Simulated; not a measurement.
# Pd3Ta, LDA with spin-orbit coupling: a self-consistent calculation at fixed positions

Program: an electronic-structure code (development build), plane waves with its own PAW datasets. The cell matches entry 1523443 of the Crystallography Open Database, at 0.987 times its volume per atom.

## Input

Lengths are in Å, energies in eV and positions fractional. Keys for the starting density, mixing and convergence are left out.

```yaml
crystal:
  lattice:
    - [0.0, 3.863064, 0.0]
    - [3.863064, 0.0, 0.0]
    - [1.931532, 1.931532, -3.971589]
  atoms:
    - { symbol: Pd, position: [0.75, 0.25, 0.5], spin: 1, spin_axis: [0.40071, 0.40071, -0.82393] }
    - { symbol: Pd, position: [0.25, 0.75, 0.5], spin: 1, spin_axis: [0.40071, 0.40071, -0.82393] }
    - { symbol: Ta, position: [0.0, 0.0, 0.0] }
    - { symbol: Pd, position: [0.5, 0.5, 0.0], spin: 1, spin_axis: [0.40071, 0.40071, -0.82393] }
kpoints:
  mp_grid: { grid: [5, 5, 5], shift: [0.0, 0.0, 0.0] }
magnetization:
  noncollinear: true
  spin_orbit: true
scf:
  occupations: { method: fermi_dirac, width: 0.0784 }
hamiltonian:
  pseudopotentials: { kind: paw_fr }
  xc: lda
basis:
  ecutwfc: 420
```

## Result

- Free energy: -30246.1840 eV per cell, -7561.5460 eV per atom (its zero depends on the PAW datasets)
- Energy extrapolated to zero smearing: -30246.1660 eV per cell
- Valence electrons: 67
- k-points at the start of the run: 39
- Spin: spinor wavefunctions, with every site's spin moment under 0.01 μB

Electrons near each atom are the smooth valence density's integral over a sphere (radii in Å: Pd 1.40, Ta 1.40). The spheres may overlap, only waves up to 11 Å⁻¹ are summed, and the values aren't ionic charges.

| Atom | Electrons |
|---|---|
| Pd 1 | 17.58 |
| Pd 2 | 17.58 |
| Ta 3 | 11.20 |
| Pd 4 | 17.60 |

Long-wave Fourier components of the smooth valence density, as its integral over the cell times exp(-iG·r), in electrons:

| h k l | d, Å | Re | Im |
|---|---|---|---|
| 0 0 1 | 3.972 | -5.40 | 0.00 |
| 0 1 0 | 3.474 | -5.31 | 0.00 |
| 0 1 1 | 3.474 | -5.31 | 0.00 |
| 1 0 0 | 3.474 | -5.31 | 0.00 |
| 1 0 1 | 3.474 | -5.31 | 0.00 |
| 1 1 1 | 2.732 | -4.94 | 0.00 |
| 1 -1 0 | 2.732 | -4.94 | 0.00 |
| 1 1 0 | 2.251 | 30.2 | 0.00 |
| 1 1 2 | 2.251 | 30.2 | 0.00 |
| 1 -1 1 | 2.251 | 30.2 | 0.00 |
| 1 -1 -1 | 2.251 | 30.2 | 0.00 |
| 0 1 2 | 2.184 | -4.30 | 0.00 |
| 0 1 -1 | 2.184 | -4.30 | 0.00 |
| 1 0 2 | 2.184 | -4.30 | 0.00 |

This state isn't known to be the ground state.
